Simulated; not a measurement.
# Os2Sb4, PBE: a self-consistent calculation at fixed positions

Program: an electronic-structure code (development build), plane waves with its own PAW datasets. The cell is strained, with displaced atoms. It was generated, and needn't be a real material.

## Input

Lengths are in Å, energies in eV and positions fractional. Keys for the starting density, mixing and convergence are left out.

```yaml
crystal:
  lattice:
    - [5.975284, 0.07238, 0.096198]
    - [0.08147, 6.733663, 0.152455]
    - [0.051991, 0.073201, 3.215824]
  atoms:
    - { symbol: Os, position: [0.995729, 0.994398, 0.023116] }
    - { symbol: Os, position: [0.494402, 0.493943, 0.500575] }
    - { symbol: Sb, position: [0.201298, 0.361101, 0.997078] }
    - { symbol: Sb, position: [0.819769, 0.639867, 0.001047] }
    - { symbol: Sb, position: [0.676703, 0.14163, 0.495613] }
    - { symbol: Sb, position: [0.311144, 0.86174, 0.503703] }
kpoints:
  mp_grid: { grid: [3, 3, 6], shift: [0.0, 0.5, 0.0] }
magnetization:
  spin_polarized: false
scf:
  occupations: { method: fermi_dirac }
  lower_state_search: "off"
hamiltonian:
  pseudopotentials: { kind: paw }
  xc: pbe
basis:
  ecutwfc: 420
```

## Result

- Free energy: -48706.5534 eV per cell, -8117.7589 eV per atom (its zero depends on the PAW datasets)
- Energy extrapolated to zero smearing: -48706.5431 eV per cell
- Valence electrons: 92
- k-points at the start of the run: 28
- Spin: not polarised

Electrons near each atom are the smooth valence density's integral over a sphere (radii in Å: Os 1.40, Sb 1.40). The spheres may overlap, only waves up to 11 Å⁻¹ are summed, and the values aren't ionic charges.

| Atom | Electrons |
|---|---|
| Os 1 | 14.97 |
| Os 2 | 15.06 |
| Sb 3 | 13.33 |
| Sb 4 | 13.23 |
| Sb 5 | 13.29 |
| Sb 6 | 13.29 |

Long-wave Fourier components of the smooth valence density, as its integral over the cell times exp(-iG·r), in electrons:

| h k l | d, Å | Re | Im |
|---|---|---|---|
| 0 1 0 | 6.727 | -0.07 | -0.17 |
| 1 0 0 | 5.972 | -1.18 | -1.14 |
| 1 1 0 | 4.518 | 13.0 | 3.47 |
| 1 -1 0 | 4.415 | 13.4 | -1.89 |
| 0 2 0 | 3.364 | 13.1 | 1.64 |
| 0 0 1 | 3.212 | -0.12 | -1.33 |
| 2 0 0 | 2.986 | -6.48 | 1.95 |
| 1 2 0 | 2.960 | 31.7 | -0.94 |
| 0 1 1 | 2.950 | -4.62 | -0.61 |
| 1 -2 0 | 2.902 | -30.8 | 0.15 |
| 1 0 1 | 2.867 | 31.3 | -0.85 |
| 0 1 -1 | 2.849 | -4.42 | 2.18 |
| 1 0 -1 | 2.792 | 29.2 | 1.62 |
| 2 1 0 | 2.753 | -17.2 | -1.16 |

This state isn't known to be the ground state.
